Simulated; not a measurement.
# Tb2Os4B4, PBE: a self-consistent calculation at fixed positions

Program: an electronic-structure code (development build), plane waves with its own PAW datasets. The cell is a known structure type with other elements put in, at an estimated volume. It was generated, and needn't be a real material.

## Input

Lengths are in Å, energies in eV and positions fractional. Keys for the starting density, mixing and convergence are left out.

```yaml
crystal:
  lattice:
    - [4.375883, 2.735905, 0.0]
    - [4.375883, -2.735905, 0.0]
    - [-0.060091, -2.735905, -5.748092]
  atoms:
    - { symbol: Tb, position: [0.838, 0.912, 0.75] }
    - { symbol: Tb, position: [0.162, 0.088, 0.25] }
    - { symbol: Os, position: [0.544, 0.513, 0.801] }
    - { symbol: Os, position: [0.186, 0.257, 0.699] }
    - { symbol: Os, position: [0.456, 0.487, 0.199] }
    - { symbol: Os, position: [0.814, 0.743, 0.301] }
    - { symbol: B, position: [0.475, 0.845, 0.978] }
    - { symbol: B, position: [0.677, 0.503, 0.522] }
    - { symbol: B, position: [0.525, 0.155, 0.022] }
    - { symbol: B, position: [0.323, 0.497, 0.478] }
kpoints:
  mp_grid: { grid: [4, 4, 3], shift: [0.0, 0.5, 0.5] }
magnetization:
  spin_polarized: false
scf:
  occupations: { method: fermi_dirac }
  lower_state_search: "off"
hamiltonian:
  pseudopotentials: { kind: paw }
  xc: pbe
basis:
  ecutwfc: 420
```

## Result

- Free energy: -66040.6985 eV per cell, -6604.0699 eV per atom (its zero depends on the PAW datasets)
- Energy extrapolated to zero smearing: -66039.9200 eV per cell
- Valence electrons: 114
- k-points at the start of the run: 24
- Spin: not polarised

Electrons near each atom are the smooth valence density's integral over a sphere (radii in Å: Tb 1.40, Os 1.40, B 1.15). The spheres may overlap, only waves up to 11 Å⁻¹ are summed, and the values aren't ionic charges.

| Atom | Electrons |
|---|---|
| Tb 1 | 16.99 |
| Tb 2 | 16.99 |
| Os 3 | 15.27 |
| Os 4 | 15.27 |
| Os 5 | 15.27 |
| Os 6 | 15.27 |
| B 7 | 3.48 |
| B 8 | 3.48 |
| B 9 | 3.48 |
| B 10 | 3.48 |

Long-wave Fourier components of the smooth valence density, as its integral over the cell times exp(-iG·r), in electrons:

| h k l | d, Å | Re | Im |
|---|---|---|---|
| 0 1 0 | 4.311 | -2.00 | 0.00 |
| 1 0 -1 | 4.311 | -2.00 | 0.00 |
| 0 1 1 | 4.294 | 4.39 | 0.00 |
| 1 0 0 | 4.294 | -4.39 | 0.00 |
| 1 1 -1 | 3.499 | 20.6 | 0.00 |
| 1 1 1 | 3.464 | -1.72 | 0.00 |
| 0 1 -1 | 2.963 | -4.40 | 0.00 |
| 1 0 -2 | 2.963 | 4.40 | 0.00 |
| 0 1 2 | 2.947 | -17.9 | 0.00 |
| 1 0 1 | 2.947 | -17.9 | 0.00 |
| 0 0 2 | 2.874 | -45.3 | 0.00 |
| 1 -1 -1 | 2.736 | 10.8 | 0.00 |
| 1 2 0 | 2.517 | -28.1 | 0.00 |
| 2 1 -1 | 2.517 | 28.1 | 0.00 |

This state isn't known to be the ground state.
